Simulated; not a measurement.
# N2Br2H8, PBE: a self-consistent calculation at fixed positions

Program: an electronic-structure code (development build), plane waves with its own PAW datasets. The cell is strained, with displaced atoms. It was generated, and needn't be a real material.

## Input

Lengths are in Å, energies in eV and positions fractional. Keys for the starting density, mixing and convergence are left out.

```yaml
crystal:
  lattice:
    - [5.879284, -0.028614, -0.000794]
    - [-0.028614, 5.922806, 0.01494]
    - [-0.000564, 0.010606, 4.201413]
  atoms:
    - { symbol: "N", position: [0.992244, 0.987269, 0.995723] }
    - { symbol: "N", position: [0.505784, 0.514811, 0.016502] }
    - { symbol: Br, position: [0.008595, 0.486501, 0.469175] }
    - { symbol: Br, position: [0.505334, 0.004932, 0.535983] }
    - { symbol: H, position: [0.012628, 0.134582, 0.141497] }
    - { symbol: H, position: [0.353195, 0.508013, 0.138126] }
    - { symbol: H, position: [0.992886, 0.855363, 0.170885] }
    - { symbol: H, position: [0.650694, 0.49251, 0.151814] }
    - { symbol: H, position: [0.495382, 0.356674, 0.858682] }
    - { symbol: H, position: [0.837058, 0.999908, 0.853042] }
    - { symbol: H, position: [0.495171, 0.660755, 0.86486] }
    - { symbol: H, position: [0.163398, 0.998685, 0.865081] }
kpoints:
  mp_grid: { grid: [3, 3, 4], shift: [0.0, 0.0, 0.0] }
magnetization:
  spin_polarized: false
scf:
  occupations: { method: fermi_dirac }
  lower_state_search: "off"
hamiltonian:
  pseudopotentials: { kind: paw }
  xc: pbe
basis:
  ecutwfc: 420
```

## Result

- Free energy: -6467.0975 eV per cell, -538.9248 eV per atom (its zero depends on the PAW datasets)
- Energy extrapolated to zero smearing: -6467.0975 eV per cell
- Valence electrons: 32
- k-points at the start of the run: 19
- Spin: not polarised

Electrons near each atom are the smooth valence density's integral over a sphere (radii in Å: N 1.02, Br 1.40, H 0.66). The spheres may overlap, only waves up to 11 Å⁻¹ are summed, and the values aren't ionic charges.

| Atom | Electrons |
|---|---|
| N 1 | 5.42 |
| N 2 | 5.50 |
| Br 3 | 6.08 |
| Br 4 | 6.07 |
| H 5 | 0.85 |
| H 6 | 0.91 |
| H 7 | 0.84 |
| H 8 | 0.90 |
| H 9 | 0.73 |
| H 10 | 0.80 |
| H 11 | 0.84 |
| H 12 | 0.73 |

Long-wave Fourier components of the smooth valence density, as its integral over the cell times exp(-iG·r), in electrons:

| h k l | d, Å | Re | Im |
|---|---|---|---|
| 0 1 0 | 5.923 | 0.08 | 0.21 |
| 1 0 0 | 5.879 | -0.08 | 0.20 |
| 0 0 1 | 4.201 | 2.55 | -0.28 |
| 1 -1 0 | 4.193 | 2.26 | 0.77 |
| 1 1 0 | 4.152 | 2.20 | 0.13 |
| 0 1 1 | 3.435 | 0.08 | 3.74 |
| 1 0 -1 | 3.419 | -0.11 | 2.16 |
| 0 1 -1 | 3.419 | 0.01 | -1.64 |
| 1 0 1 | 3.418 | -0.20 | -1.56 |
| 1 -1 -1 | 2.973 | 13.9 | 0.32 |
| 1 -1 1 | 2.962 | 13.7 | -0.76 |
| 0 2 0 | 2.961 | 13.9 | 0.23 |
| 1 1 1 | 2.958 | 13.6 | -0.68 |
| 1 1 -1 | 2.948 | 13.8 | 0.34 |

This state isn't known to be the ground state.
